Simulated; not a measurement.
# Rh3NdB, PBE: a self-consistent calculation at fixed positions

Program: an electronic-structure code (development build), plane waves with its own PAW datasets. The cell is strained, with displaced atoms. It was generated, and needn't be a real material.

## Input

Lengths are in Å, energies in eV and positions fractional. Keys for the starting density, mixing and convergence are left out.

```yaml
crystal:
  lattice:
    - [4.084465, 0.045868, 0.021029]
    - [0.045868, 4.405084, 0.007012]
    - [0.021029, 0.007012, 4.237572]
  atoms:
    - { symbol: Rh, position: [0.991798, 0.503509, 0.529544], spin: 1.0 }
    - { symbol: Rh, position: [0.509867, 0.008407, 0.515017], spin: -1.0 }
    - { symbol: Rh, position: [0.508607, 0.472875, 0.009185], spin: 1.0 }
    - { symbol: Nd, position: [0.002398, 0.974065, 0.989401], spin: -3.0 }
    - { symbol: B, position: [0.508324, 0.519141, 0.491435] }
kpoints:
  mp_grid: { grid: [5, 4, 4], shift: [0.5, 0.0, 0.5] }
magnetization:
  spin_polarized: true
scf:
  occupations: { method: fermi_dirac, width: 0.0206 }
hamiltonian:
  pseudopotentials: { kind: paw }
  xc: pbe
basis:
  ecutwfc: 420
```

## Result

- Free energy: -26698.5295 eV per cell, -5339.7059 eV per atom (its zero depends on the PAW datasets)
- Energy extrapolated to zero smearing: -26698.5261 eV per cell
- Valence electrons: 68
- k-points at the start of the run: 40
- Spin: collinear
- Total spin moment of the cell: about -2.4 μB

Electrons near each atom are the smooth valence density's integral over a sphere (radii in Å: Rh 1.40, Nd 1.40, B 1.15). The spheres may overlap, only waves up to 11 Å⁻¹ are summed, and the values aren't ionic charges. The spin moments are the program's own, from other spheres that don't overlap.

| Atom | Electrons | Spin moment, μB |
|---|---|---|
| Rh 1 | 16.52 | 0.18 |
| Rh 2 | 16.37 | 0.24 |
| Rh 3 | 16.43 | 0.21 |
| Nd 4 | 11.68 | -2.98 |
| B 5 | 3.34 | -0.01 |

Long-wave Fourier components of the smooth valence density, as its integral over the cell times exp(-iG·r), in electrons:

| h k l | d, Å | Re | Im |
|---|---|---|---|
| 0 1 0 | 4.404 | -6.06 | -0.92 |
| 0 0 1 | 4.237 | -5.84 | 3.46 |
| 1 0 0 | 4.084 | -6.03 | 2.18 |
| 0 1 1 | 3.058 | -3.05 | -0.42 |
| 0 1 -1 | 3.049 | -2.73 | -0.78 |
| 1 1 0 | 3.027 | -2.92 | 2.90 |
| 1 -1 0 | 2.963 | -3.21 | -4.10 |
| 1 0 1 | 2.955 | -2.83 | 1.29 |
| 1 0 -1 | 2.926 | -2.61 | -2.86 |
| 1 1 1 | 2.474 | 30.1 | -1.54 |
| 1 1 -1 | 2.452 | 29.9 | 3.84 |
| 1 -1 1 | 2.434 | 29.4 | -4.93 |
| 1 -1 -1 | 2.422 | 29.1 | 0.40 |
| 0 2 0 | 2.202 | 26.9 | 2.47 |

This state isn't known to be the ground state. An open f shell has many self-consistent states, and a run often ends in a higher one.
